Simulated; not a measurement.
# Co, r2SCANh: a self-consistent calculation at fixed positions

Program: an electronic-structure code (development build), plane waves with its own PAW datasets. The cell is a known structure type with other elements put in, then strained and with its atoms displaced. It was generated, and needn't be a real material.

## Input

Lengths are in Å, energies in eV and positions fractional. Keys for the starting density, mixing and convergence are left out.

```yaml
crystal:
  lattice:
    - [-1.506643, 1.515852, 1.220952]
    - [1.532777, -1.511149, 1.246981]
    - [1.485398, 1.489904, -1.21524]
  atoms:
    - { symbol: Co, position: [0.039798, 0.996382, 0.015145] }
kpoints:
  mp_grid: { grid: [6, 6, 5], shift: [0, 0, 0] }
magnetization:
  spin_polarized: false
scf:
  occupations: { method: fermi_dirac, width: 0.015 }
hamiltonian:
  pseudopotentials: { kind: paw }
  xc: r2scanh
basis:
  ecutwfc: 500
```

## Result

The hybrid ran on the mesh above. Its free energy and density were then corrected to a 9×9×8 mesh, by adding the change that an r2SCAN run showed between the two meshes.

- Free energy: -5129.1639 eV per cell, -5129.1639 eV per atom (its zero depends on the PAW datasets)
- Valence electrons: 17
- k-points at the start of the run: 92
- Spin: not polarised

Electrons near each atom are the smooth valence density's integral over a sphere (radii in Å: Co 1.39). The spheres may overlap, only waves up to 11 Å⁻¹ are summed, and the values aren't ionic charges.

| Atom | Electrons |
|---|---|
| Co 1 | 17.03 |

Long-wave Fourier components of the smooth valence density, as its integral over the cell times exp(-iG·r), in electrons:

| h k l | d, Å | Re | Im |
|---|---|---|---|
| 1 -1 0 | 2.145 | 9.73 | -2.72 |
| 0 0 1 | 2.115 | 9.93 | -0.95 |
| 0 1 0 | 1.930 | 9.25 | 0.21 |
| 1 0 0 | 1.911 | 8.88 | -2.27 |
| 0 1 -1 | 1.903 | 9.07 | 1.07 |
| 1 0 -1 | 1.891 | 8.96 | -1.40 |
| 1 -1 -1 | 1.509 | 7.03 | -1.26 |
| 1 -1 1 | 1.503 | 6.63 | -2.56 |
| 1 1 -1 | 1.234 | 5.32 | -0.71 |
| 1 -2 0 | 1.197 | 4.83 | -1.47 |
| 1 -2 1 | 1.189 | 4.61 | -1.90 |
| 0 1 1 | 1.188 | 4.96 | -0.36 |
| 2 -1 0 | 1.183 | 4.29 | -2.47 |
| 1 0 1 | 1.182 | 4.64 | -1.67 |

This state isn't known to be the ground state.
